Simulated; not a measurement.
# Sr2H2Br2, PBE: a self-consistent calculation at fixed positions

Program: an electronic-structure code (development build), plane waves with its own PAW datasets. The cell is strained, with displaced atoms. It was generated, and needn't be a real material.

## Input

Lengths are in Å, energies in eV and positions fractional. Keys for the starting density, mixing and convergence are left out.

```yaml
crystal:
  lattice:
    - [4.241136, -0.004228, 0.000335]
    - [-0.004228, 4.289983, 0.013046]
    - [0.000574, 0.022357, 7.228085]
  atoms:
    - { symbol: Sr, position: [0.987591, 0.491498, 0.159192] }
    - { symbol: Sr, position: [0.507211, 0.025344, 0.831652] }
    - { symbol: H, position: [0.995611, 0.981651, 0.000275] }
    - { symbol: H, position: [0.480355, 0.497717, 0.99364] }
    - { symbol: Br, position: [0.990655, 0.503625, 0.676106] }
    - { symbol: Br, position: [0.507833, 0.013576, 0.320673] }
kpoints:
  mp_grid: { grid: [4, 4, 3], shift: [0.0, 0.0, 0.0] }
magnetization:
  spin_polarized: false
scf:
  occupations: { method: fermi_dirac, width: 0.0474 }
  lower_state_search: "off"
hamiltonian:
  pseudopotentials: { kind: paw }
  xc: pbe
basis:
  ecutwfc: 420
```

## Result

- Free energy: -12694.7239 eV per cell, -2115.7873 eV per atom (its zero depends on the PAW datasets)
- Energy extrapolated to zero smearing: -12694.7239 eV per cell
- Valence electrons: 36
- k-points at the start of the run: 26
- Spin: not polarised

Electrons near each atom are the smooth valence density's integral over a sphere (radii in Å: Sr 1.40, H 0.66, Br 1.40). The spheres may overlap, only waves up to 11 Å⁻¹ are summed, and the values aren't ionic charges.

| Atom | Electrons |
|---|---|
| Sr 1 | 8.03 |
| Sr 2 | 8.03 |
| H 3 | 0.67 |
| H 4 | 0.67 |
| Br 5 | 6.12 |
| Br 6 | 6.12 |

Long-wave Fourier components of the smooth valence density, as the integral over the cell of the density times exp(-iG·r), in electrons:

| h k l | d, Å | Re | Im |
|---|---|---|---|
| 0 0 1 | 7.228 | 5.37 | 0.23 |
| 0 1 0 | 4.290 | -0.09 | -1.57 |
| 1 0 0 | 4.241 | -0.01 | 1.20 |
| 0 1 1 | 3.699 | -0.10 | 2.12 |
| 0 1 -1 | 3.679 | -0.38 | -2.94 |
| 1 0 1 | 3.658 | 0.34 | -2.57 |
| 1 0 -1 | 3.658 | 0.09 | 2.75 |
| 0 0 2 | 3.614 | -8.11 | -0.33 |
| 1 -1 0 | 3.019 | -13.4 | -0.97 |
| 1 1 0 | 3.013 | -13.3 | 0.84 |
| 1 -1 -1 | 2.790 | -1.07 | -0.10 |
| 1 1 1 | 2.785 | -1.45 | 0.19 |
| 1 -1 1 | 2.782 | -0.22 | -0.20 |
| 1 1 -1 | 2.777 | 0.22 | 0.29 |

This state isn't known to be the ground state.
